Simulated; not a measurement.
# Pr2O2Br2, r2SCAN with spin-orbit coupling: a self-consistent calculation at fixed positions

Program: an electronic-structure code (development build), plane waves with its own PAW datasets. The cell is a known structure type with other elements put in, at an estimated volume. It was generated, and needn't be a real material.

## Input

Lengths are in Å, energies in eV and positions fractional. Keys for the starting density, mixing and convergence are left out.

```yaml
crystal:
  lattice:
    - [4.169692, 0.0, 0.0]
    - [0.0, 4.169692, 0.0]
    - [0.0, 0.0, 7.849015]
  atoms:
    - { symbol: Pr, position: [0.0, 0.5, 0.16], spin: 2, spin_axis: [0.0, 0.0, 1.0] }
    - { symbol: Pr, position: [0.5, 0.0, 0.84], spin: 2, spin_axis: [0.0, 0.0, 1.0] }
    - { symbol: O, position: [0.0, 0.0, 0.0] }
    - { symbol: O, position: [0.5, 0.5, 0.0] }
    - { symbol: Br, position: [0.0, 0.5, 0.64] }
    - { symbol: Br, position: [0.5, 0.0, 0.36] }
kpoints:
  mp_grid: { grid: [4, 4, 3], shift: [0.0, 0.0, 0.5] }
magnetization:
  noncollinear: true
  spin_orbit: true
scf:
  occupations: { method: fermi_dirac }
hamiltonian:
  pseudopotentials: { kind: paw_fr }
  xc: r2scan
basis:
  ecutwfc: 500
```

## Result

- Free energy: -20596.6002 eV per cell, -3432.7667 eV per atom (its zero depends on the PAW datasets)
- Energy extrapolated to zero smearing: -20596.5944 eV per cell
- Valence electrons: 52
- k-points at the start of the run: 12
- Spin: spinor wavefunctions
- Total spin moment of the cell: about (0.0, 0.0, 4.0) μB

Electrons near each atom are the smooth valence density's integral over a sphere (radii in Å: Pr 1.40, O 0.95, Br 1.40). The spheres may overlap, only waves up to 11 Å⁻¹ are summed, and the values aren't ionic charges. The spin moments are the program's own, under a smooth weight round each atom that overlaps its neighbours', so an atom can show some of a neighbour's spin and they needn't add up to the total.

| Atom | Electrons | Spin moment (x, y, z), μB |
|---|---|---|
| Pr 1 | 10.28 | 0.00, 0.00, 1.87 |
| Pr 2 | 10.28 | 0.00, 0.00, 1.87 |
| O 3 | 5.68 | 0.00, 0.00, -0.01 |
| O 4 | 5.68 | 0.00, 0.00, -0.01 |
| Br 5 | 6.12 | 0.00, 0.00, -0.01 |
| Br 6 | 6.12 | 0.00, 0.00, -0.01 |

Long-wave Fourier components of the smooth valence density, as its integral over the cell times exp(-iG·r), in electrons:

| h k l | d, Å | Re | Im |
|---|---|---|---|
| 0 0 1 | 7.849 | 15.7 | 0.00 |
| 0 0 2 | 3.925 | 2.52 | 0.00 |
| 0 1 1 | 3.682 | 0.00 | 5.86 |
| 0 1 -1 | 3.682 | 0.00 | -5.86 |
| 1 0 1 | 3.682 | 0.00 | -5.86 |
| 1 0 -1 | 3.682 | 0.00 | 5.86 |
| 1 1 0 | 2.948 | -7.49 | 0.00 |
| 1 -1 0 | 2.948 | -7.49 | 0.00 |
| 0 1 2 | 2.858 | 0.00 | 14.7 |
| 0 1 -2 | 2.858 | 0.00 | -14.7 |
| 1 0 2 | 2.858 | 0.00 | -14.7 |
| 1 0 -2 | 2.858 | 0.00 | 14.7 |
| 1 1 1 | 2.760 | 6.38 | 0.00 |
| 1 1 -1 | 2.760 | 6.38 | 0.00 |

This state isn't known to be the ground state. An open f shell has many self-consistent states, and a run often ends in a higher one.
